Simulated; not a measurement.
# CuSbBa2O6, PBE: a self-consistent calculation at fixed positions

Program: an electronic-structure code (development build), plane waves with its own PAW datasets. The cell is a known structure type with other elements put in, at an estimated volume. It was generated, and needn't be a real material.

## Input

Lengths are in Å, energies in eV and positions fractional. Keys for the starting density, mixing and convergence are left out.

```yaml
crystal:
  lattice:
    - [0.0, 3.93688268, 3.93688268]
    - [3.93688268, 0.0, 3.93688268]
    - [3.93688268, 3.93688268, 0.0]
  atoms:
    - { symbol: Cu, position: [0.0, 0.0, 0.0], spin: 1.0 }
    - { symbol: Sb, position: [0.5, 0.5, 0.5] }
    - { symbol: Ba, position: [0.25, 0.25, 0.25] }
    - { symbol: Ba, position: [0.75, 0.75, 0.75] }
    - { symbol: O, position: [0.751467997, 0.248532003, 0.248532003] }
    - { symbol: O, position: [0.248532003, 0.751467997, 0.751467997] }
    - { symbol: O, position: [0.248532003, 0.751467997, 0.248532003] }
    - { symbol: O, position: [0.751467997, 0.248532003, 0.751467997] }
    - { symbol: O, position: [0.248532003, 0.248532003, 0.751467997] }
    - { symbol: O, position: [0.751467997, 0.751467997, 0.248532003] }
kpoints:
  mp_grid: { grid: [4, 4, 4], shift: [0.0, 0.0, 0.0] }
magnetization:
  spin_polarized: true
scf:
  occupations: { method: fermi_dirac }
hamiltonian:
  pseudopotentials: { kind: paw }
  xc: pbe
basis:
  ecutwfc: 420
```

## Result

- Free energy: -28415.2468 eV per cell, -2841.5247 eV per atom (its zero depends on the PAW datasets)
- Energy extrapolated to zero smearing: -28415.1962 eV per cell
- Valence electrons: 90
- k-points at the start of the run: 8
- Spin: collinear, with every site's spin moment under 0.01 μB

Electrons near each atom are the smooth valence density's integral over a sphere (radii in Å: Cu 1.40, Sb 1.40, Ba 1.40, O 0.95). The spheres may overlap, only waves up to 11 Å⁻¹ are summed, and the values aren't ionic charges.

| Atom | Electrons |
|---|---|
| Cu 1 | 19.40 |
| Sb 2 | 14.06 |
| Ba 3 | 7.49 |
| Ba 4 | 7.49 |
| O 5 | 5.73 |
| O 6 | 5.73 |
| O 7 | 5.73 |
| O 8 | 5.73 |
| O 9 | 5.73 |
| O 10 | 5.73 |

Long-wave Fourier components of the smooth valence density, as its integral over the cell times exp(-iG·r), in electrons:

| h k l | d, Å | Re | Im |
|---|---|---|---|
| 0 1 0 | 4.546 | 5.50 | 0.00 |
| 1 0 0 | 4.546 | 5.50 | 0.00 |
| 1 1 1 | 4.546 | 5.50 | 0.00 |
| 0 0 1 | 4.546 | 5.50 | 0.00 |
| 0 1 1 | 3.937 | 26.1 | 0.00 |
| 1 0 1 | 3.937 | 26.1 | 0.00 |
| 1 1 0 | 3.937 | 26.1 | 0.00 |
| 0 1 -1 | 2.784 | 19.4 | 0.00 |
| 1 0 -1 | 2.784 | 19.4 | 0.00 |
| 1 1 2 | 2.784 | 19.4 | 0.00 |
| 1 2 1 | 2.784 | 19.4 | 0.00 |
| 1 -1 0 | 2.784 | 19.4 | 0.00 |
| 2 1 1 | 2.784 | 19.4 | 0.00 |
| 0 2 1 | 2.374 | 5.55 | 0.00 |

This state isn't known to be the ground state.
